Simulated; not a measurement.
# AuPb2, BLYP: a self-consistent calculation at fixed positions

Program: an electronic-structure code (development build), plane waves with its own PAW datasets. The cell is a known structure type with other elements put in, at an estimated volume. It was generated, and needn't be a real material.

## Input

Lengths are in Å, energies in eV and positions fractional. Keys for the starting density, mixing and convergence are left out.

```yaml
crystal:
  lattice:
    - [0.0, 3.513809, 3.513809]
    - [3.513809, 0.0, 3.513809]
    - [3.513809, 3.513809, 0.0]
  atoms:
    - { symbol: Au, position: [0.0, 0.0, 0.0] }
    - { symbol: Pb, position: [0.25, 0.25, 0.25] }
    - { symbol: Pb, position: [0.75, 0.75, 0.75] }
kpoints:
  mp_grid: { grid: [5, 5, 5], shift: [0.0, 0.0, 0.0] }
magnetization:
  spin_polarized: false
scf:
  occupations: { method: fermi_dirac }
  lower_state_search: "off"
hamiltonian:
  pseudopotentials: { kind: paw }
  xc: blyp
basis:
  ecutwfc: 420
```

## Result

- Free energy: -37045.6428 eV per cell, -12348.5476 eV per atom (its zero depends on the PAW datasets)
- Energy extrapolated to zero smearing: -37045.6142 eV per cell
- Valence electrons: 47
- k-points at the start of the run: 10
- Spin: not polarised

Electrons near each atom are the smooth valence density's integral over a sphere (radii in Å: Au 1.40, Pb 1.40). The spheres may overlap, only waves up to 11 Å⁻¹ are summed, and the values aren't ionic charges.

| Atom | Electrons |
|---|---|
| Au 1 | 17.84 |
| Pb 2 | 11.99 |
| Pb 3 | 11.99 |

Long-wave Fourier components of the smooth valence density, as the integral over the cell of the density times exp(-iG·r), in electrons:

| h k l | d, Å | Re | Im |
|---|---|---|---|
| 0 0 1 | 4.057 | 14.5 | 0.00 |
| 0 1 0 | 4.057 | 14.5 | 0.00 |
| 1 0 0 | 4.057 | 14.5 | 0.00 |
| 1 1 1 | 4.057 | 14.5 | 0.00 |
| 0 1 1 | 3.514 | -4.04 | 0.00 |
| 1 0 1 | 3.514 | -4.04 | 0.00 |
| 1 1 0 | 3.514 | -4.04 | 0.00 |
| 0 1 -1 | 2.485 | 21.5 | 0.00 |
| 1 0 -1 | 2.485 | 21.5 | 0.00 |
| 1 1 2 | 2.485 | 21.5 | 0.00 |
| 1 2 1 | 2.485 | 21.5 | 0.00 |
| 1 -1 0 | 2.485 | 21.5 | 0.00 |
| 2 1 1 | 2.485 | 21.5 | 0.00 |
| 0 1 2 | 2.119 | 7.68 | 0.00 |

This state isn't known to be the ground state.
